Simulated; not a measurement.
# Yb2N4H8, PBEsol: a self-consistent calculation at fixed positions

Program: an electronic-structure code (development build), plane waves with its own PAW datasets. The cell is a slab in vacuum. It was generated, and needn't be a real material.

## Input

Lengths are in Å, energies in eV and positions fractional. Keys for the starting density, mixing and convergence are left out.

```yaml
crystal:
  lattice:
    - [5.191042, 0.0, 0.0]
    - [-2.408172, -9.668394, 0.0]
    - [0.0, 0.0, 19.11988196]
  atoms:
    - { symbol: Yb, position: [0.976068, 0.95202, 0.4450436] }
    - { symbol: Yb, position: [0.522455, 0.099947, 0.55500449] }
    - { symbol: "N", position: [0.647398, 0.329832, 0.48378592] }
    - { symbol: "N", position: [0.466563, 0.942588, 0.4487227] }
    - { symbol: "N", position: [0.845859, 0.709132, 0.51549662] }
    - { symbol: "N", position: [0.016731, 0.094013, 0.55464607] }
    - { symbol: H, position: [0.808318, 0.290705, 0.45866039] }
    - { symbol: H, position: [0.231758, 0.513243, 0.54174174] }
    - { symbol: H, position: [0.491298, 0.295052, 0.45678774] }
    - { symbol: H, position: [0.417169, 0.832802, 0.44456341] }
    - { symbol: H, position: [0.013895, 0.749913, 0.54165182] }
    - { symbol: H, position: [0.252717, 0.521377, 0.45721422] }
    - { symbol: H, position: [0.698369, 0.749567, 0.54373927] }
    - { symbol: H, position: [0.082341, 0.211148, 0.55543659] }
kpoints:
  mp_grid: { grid: [4, 2, 1], shift: [0.0, 0.5, 0.0] }
magnetization:
  spin_polarized: false
scf:
  occupations: { method: fermi_dirac }
  lower_state_search: "off"
hamiltonian:
  pseudopotentials: { kind: paw }
  xc: pbesol
efield:
  axis: 3
  dipole_correction: true
  amplitude: -0.084
basis:
  ecutwfc: 420
```

## Result

- Free energy: -28988.3520 eV per cell, -2070.5966 eV per atom (its zero depends on the PAW datasets)
- Energy extrapolated to zero smearing: -28988.1131 eV per cell
- Valence electrons: 76
- k-points at the start of the run: 4
- Spin: not polarised

Electrons near each atom are the smooth valence density's integral over a sphere (radii in Å: Yb 1.40, N 1.02, H 0.66). The spheres may overlap, only waves up to 11 Å⁻¹ are summed, and the values aren't ionic charges.

| Atom | Electrons |
|---|---|
| Yb 1 | 21.86 |
| Yb 2 | 21.86 |
| N 3 | 5.06 |
| N 4 | 4.81 |
| N 5 | 5.01 |
| N 6 | 4.75 |
| H 7 | 0.81 |
| H 8 | 0.42 |
| H 9 | 1.10 |
| H 10 | 0.87 |
| H 11 | 1.00 |
| H 12 | 0.42 |
| H 13 | 0.84 |
| H 14 | 0.78 |

Long-wave Fourier components of the smooth valence density, as its integral over the cell times exp(-iG·r), in electrons:

| h k l | d, Å | Re | Im |
|---|---|---|---|
| 0 0 1 | 19.120 | -71.5 | 0.11 |
| 0 1 0 | 9.668 | 43.3 | -6.95 |
| 0 0 2 | 9.560 | 59.0 | -0.17 |
| 0 1 1 | 8.628 | -33.2 | 5.45 |
| 0 1 -1 | 8.628 | -47.0 | 7.42 |
| 0 1 2 | 6.798 | 18.8 | -3.18 |
| 0 1 -2 | 6.798 | 43.8 | -6.81 |
| 0 0 3 | 6.373 | -41.0 | 0.14 |
| 0 1 3 | 5.321 | -2.79 | 0.56 |
| 0 1 -3 | 5.321 | -34.5 | 5.31 |
| 1 0 0 | 5.037 | -0.01 | 11.0 |
| 1 -1 0 | 4.989 | 2.50 | -16.0 |
| 1 0 1 | 4.871 | -0.03 | -19.6 |
| 1 0 -1 | 4.871 | 0.13 | -1.74 |

This state isn't known to be the ground state.
